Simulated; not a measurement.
# GdCd, a composed functional: a self-consistent calculation at fixed positions

Program: an electronic-structure code (development build), plane waves with its own PAW datasets. The cell is a known structure type with other elements put in, at an estimated volume. It was generated, and needn't be a real material.

## Input

Lengths are in Å, energies in eV and positions fractional. Keys for the starting density, mixing and convergence are left out.

```yaml
crystal:
  lattice:
    - [0.0, 3.11170635, 3.11170635]
    - [3.11170635, 0.0, 3.11170635]
    - [3.11170635, 3.11170635, 0.0]
  atoms:
    - { symbol: Gd, position: [0.25, 0.25, 0.25] }
    - { symbol: Cd, position: [0.0, 0.0, 0.0] }
kpoints:
  mp_grid: { grid: [5, 5, 5], shift: [0.0, 0.0, 0.0] }
magnetization:
  spin_polarized: false
scf:
  occupations: { method: fermi_dirac }
  lower_state_search: "off"
hamiltonian:
  pseudopotentials: { kind: paw }
  xc: { exchange: { pbe: 0.19, slater: 0.81 }, correlation: pbe }
basis:
  ecutwfc: 420
```

## Result

- Free energy: -17197.1927 eV per cell, -8598.5963 eV per atom (its zero depends on the PAW datasets)
- Energy extrapolated to zero smearing: -17196.7551 eV per cell
- Valence electrons: 38
- k-points at the start of the run: 10
- Spin: not polarised

Electrons near each atom are the smooth valence density's integral over a sphere (radii in Å: Gd 1.40, Cd 1.40). The spheres may overlap, only waves up to 11 Å⁻¹ are summed, and the values aren't ionic charges.

| Atom | Electrons |
|---|---|
| Gd 1 | 16.00 |
| Cd 2 | 19.08 |

Long-wave Fourier components of the smooth valence density, as its integral over the cell times exp(-iG·r), in electrons:

| h k l | d, Å | Re | Im |
|---|---|---|---|
| 0 0 1 | 3.593 | 15.0 | -12.0 |
| 0 1 0 | 3.593 | 15.0 | -12.0 |
| 1 0 0 | 3.593 | 15.0 | -12.0 |
| 1 1 1 | 3.593 | 15.0 | 12.0 |
| 0 1 1 | 3.112 | 2.85 | 0.00 |
| 1 0 1 | 3.112 | 2.85 | 0.00 |
| 1 1 0 | 3.112 | 2.85 | 0.00 |
| 0 1 -1 | 2.200 | 17.9 | 0.00 |
| 1 0 -1 | 2.200 | 17.9 | 0.00 |
| 1 1 2 | 2.200 | 17.9 | 0.00 |
| 1 2 1 | 2.200 | 17.9 | 0.00 |
| 1 -1 0 | 2.200 | 17.9 | 0.00 |
| 2 1 1 | 2.200 | 17.9 | 0.00 |
| 0 1 2 | 1.876 | 8.38 | 5.96 |

This state isn't known to be the ground state.
